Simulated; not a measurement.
# La2Al8Co2, r2SCAN: a self-consistent calculation at fixed positions

Program: an electronic-structure code (development build), plane waves with its own PAW datasets. The cell is disordered. It was generated, and needn't be a real material.

## Input

Lengths are in Å, energies in eV and positions fractional. Keys for the starting density, mixing and convergence are left out.

```yaml
crystal:
  lattice:
    - [7.100321, -0.03127, 0.08975]
    - [-1.805502, 6.392123, 0.975778]
    - [-0.154738, 0.565148, 5.346138]
  atoms:
    - { symbol: La, position: [0.020729, 0.257296, 0.186478] }
    - { symbol: La, position: [0.328109, 0.326737, 0.661585] }
    - { symbol: Al, position: [0.037046, 0.843924, 0.069382] }
    - { symbol: Al, position: [0.665629, 0.330176, 0.964403] }
    - { symbol: Al, position: [0.22642, 0.88696, 0.563335] }
    - { symbol: Al, position: [0.5694, 0.778885, 0.531385] }
    - { symbol: Co, position: [0.867818, 0.068531, 0.743644] }
    - { symbol: Co, position: [0.352511, 0.671255, 0.951248] }
    - { symbol: Al, position: [0.736292, 0.559632, 0.271578] }
    - { symbol: Al, position: [0.392935, 0.994293, 0.128189] }
    - { symbol: Al, position: [0.618048, 0.164373, 0.433595] }
    - { symbol: Al, position: [0.876813, 0.680872, 0.653897] }
kpoints:
  mp_grid: { grid: [3, 3, 4], shift: [0.5, 0.5, 0.5] }
magnetization:
  spin_polarized: false
scf:
  occupations: { method: gaussian, width: 0.0116 }
  lower_state_search: "off"
hamiltonian:
  pseudopotentials: { kind: paw }
  xc: r2scan
basis:
  ecutwfc: 500
```

## Result

- Free energy: -27111.1284 eV per cell, -2259.2607 eV per atom (its zero depends on the PAW datasets)
- Energy extrapolated to zero smearing: -27111.1277 eV per cell
- Valence electrons: 80
- k-points at the start of the run: 18
- Spin: not polarised

Electrons near each atom are the smooth valence density's integral over a sphere (radii in Å: La 1.40, Al 1.40, Co 1.39). The spheres may overlap, only waves up to 11 Å⁻¹ are summed, and the values aren't ionic charges.

| Atom | Electrons |
|---|---|
| La 1 | 8.33 |
| La 2 | 8.40 |
| Al 3 | 2.19 |
| Al 4 | 2.37 |
| Al 5 | 2.22 |
| Al 6 | 2.25 |
| Co 7 | 16.46 |
| Co 8 | 16.42 |
| Al 9 | 2.25 |
| Al 10 | 2.38 |
| Al 11 | 2.50 |
| Al 12 | 2.18 |

Long-wave Fourier components of the smooth valence density, as the integral over the cell of the density times exp(-iG·r), in electrons:

| h k l | d, Å | Re | Im |
|---|---|---|---|
| 1 0 0 | 6.824 | 3.07 | -5.80 |
| 0 1 0 | 6.244 | 5.07 | -4.37 |
| 1 -1 0 | 5.410 | 3.95 | 28.2 |
| 0 0 1 | 5.196 | 11.3 | 17.8 |
| 0 1 1 | 4.622 | -5.95 | 19.5 |
| 1 0 1 | 4.250 | -6.31 | -9.51 |
| 1 -1 -1 | 4.136 | 4.17 | 4.68 |
| 1 1 0 | 4.080 | 23.3 | 1.19 |
| 1 0 -1 | 4.028 | -0.75 | -9.72 |
| 1 1 1 | 3.578 | 1.28 | 9.35 |
| 0 1 -1 | 3.568 | -6.38 | 2.51 |
| 1 -1 1 | 3.452 | -20.6 | 18.6 |
| 2 -1 0 | 3.417 | 7.18 | 8.83 |
| 2 0 0 | 3.412 | -3.32 | 27.8 |

This state isn't known to be the ground state. Spin polarisation was switched off, and a magnetic state may lie much lower.
